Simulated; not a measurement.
# Ce3Pd3Mg3, LDA: a self-consistent calculation at fixed positions

Program: an electronic-structure code (development build), plane waves with its own PAW datasets. The cell is strained, with displaced atoms. It was generated, and needn't be a real material.

## Input

Lengths are in Å, energies in eV and positions fractional. Keys for the starting density, mixing and convergence are left out.

```yaml
crystal:
  lattice:
    - [4.006486, 6.820069, -0.146046]
    - [-3.867613, 6.739891, -0.085995]
    - [-0.032117, -0.07165, 4.177502]
  atoms:
    - { symbol: Ce, position: [0.613862, 0.402799, 0.520871], spin: 1.0 }
    - { symbol: Ce, position: [0.39861, 0.009835, 0.517656], spin: 1.0 }
    - { symbol: Ce, position: [0.966907, 0.629095, 0.522012], spin: 1.0 }
    - { symbol: Pd, position: [0.97704, 0.014882, 0.485736], spin: 1.0 }
    - { symbol: Mg, position: [0.231677, 0.762263, 0.987156] }
    - { symbol: Mg, position: [0.743363, 0.014146, 0.988131] }
    - { symbol: Mg, position: [0.019109, 0.210777, 0.030697] }
    - { symbol: Pd, position: [0.313668, 0.34654, 0.013881], spin: 1.0 }
    - { symbol: Pd, position: [0.675336, 0.653273, 0.021982], spin: 1.0 }
kpoints:
  mp_grid: { grid: [3, 3, 4], shift: [0.5, 0.5, 0.0] }
magnetization:
  spin_polarized: true
scf:
  occupations: { method: fermi_dirac }
hamiltonian:
  pseudopotentials: { kind: paw }
  xc: lda
basis:
  ecutwfc: 420
```

## Result

- Free energy: -45434.6321 eV per cell, -5048.2925 eV per atom (its zero depends on the PAW datasets)
- Energy extrapolated to zero smearing: -45434.2310 eV per cell
- Valence electrons: 120
- k-points at the start of the run: 19
- Spin: collinear
- Total spin moment of the cell: about 2.8 μB

Electrons near each atom are the smooth valence density's integral over a sphere (radii in Å: Ce 1.40, Pd 1.40, Mg 1.40). The spheres may overlap, only waves up to 11 Å⁻¹ are summed, and the values aren't ionic charges. The spin moments are the program's own, from other spheres that don't overlap.

| Atom | Electrons | Spin moment, μB |
|---|---|---|
| Ce 1 | 9.28 | 0.79 |
| Ce 2 | 9.27 | 0.85 |
| Ce 3 | 9.29 | 0.79 |
| Pd 4 | 17.35 | -0.01 |
| Mg 5 | 8.94 | 0.01 |
| Mg 6 | 9.02 | 0.01 |
| Mg 7 | 9.04 | 0.01 |
| Pd 8 | 17.18 | -0.01 |
| Pd 9 | 17.26 | -0.01 |

Long-wave Fourier components of the smooth valence density, as its integral over the cell times exp(-iG·r), in electrons:

| h k l | d, Å | Re | Im |
|---|---|---|---|
| 1 0 0 | 6.867 | 6.58 | 3.47 |
| 1 1 0 | 6.776 | 4.08 | -0.12 |
| 0 1 0 | 6.749 | 4.72 | -1.26 |
| 0 0 1 | 4.175 | 17.4 | -2.14 |
| 2 1 0 | 3.952 | 26.3 | 2.47 |
| 1 -1 0 | 3.936 | 28.0 | 1.70 |
| 1 2 0 | 3.885 | 25.0 | 0.47 |
| 1 0 -1 | 3.616 | -13.0 | -3.16 |
| 1 1 -1 | 3.610 | -10.9 | -0.41 |
| 0 1 -1 | 3.558 | -13.4 | 0.04 |
| 0 1 1 | 3.544 | -16.7 | 0.51 |
| 1 0 1 | 3.521 | -12.2 | -6.33 |
| 1 1 1 | 3.502 | -16.0 | 0.16 |
| 2 0 0 | 3.433 | -4.24 | 0.47 |

This state isn't known to be the ground state. An open f shell has many self-consistent states, and a run often ends in a higher one.
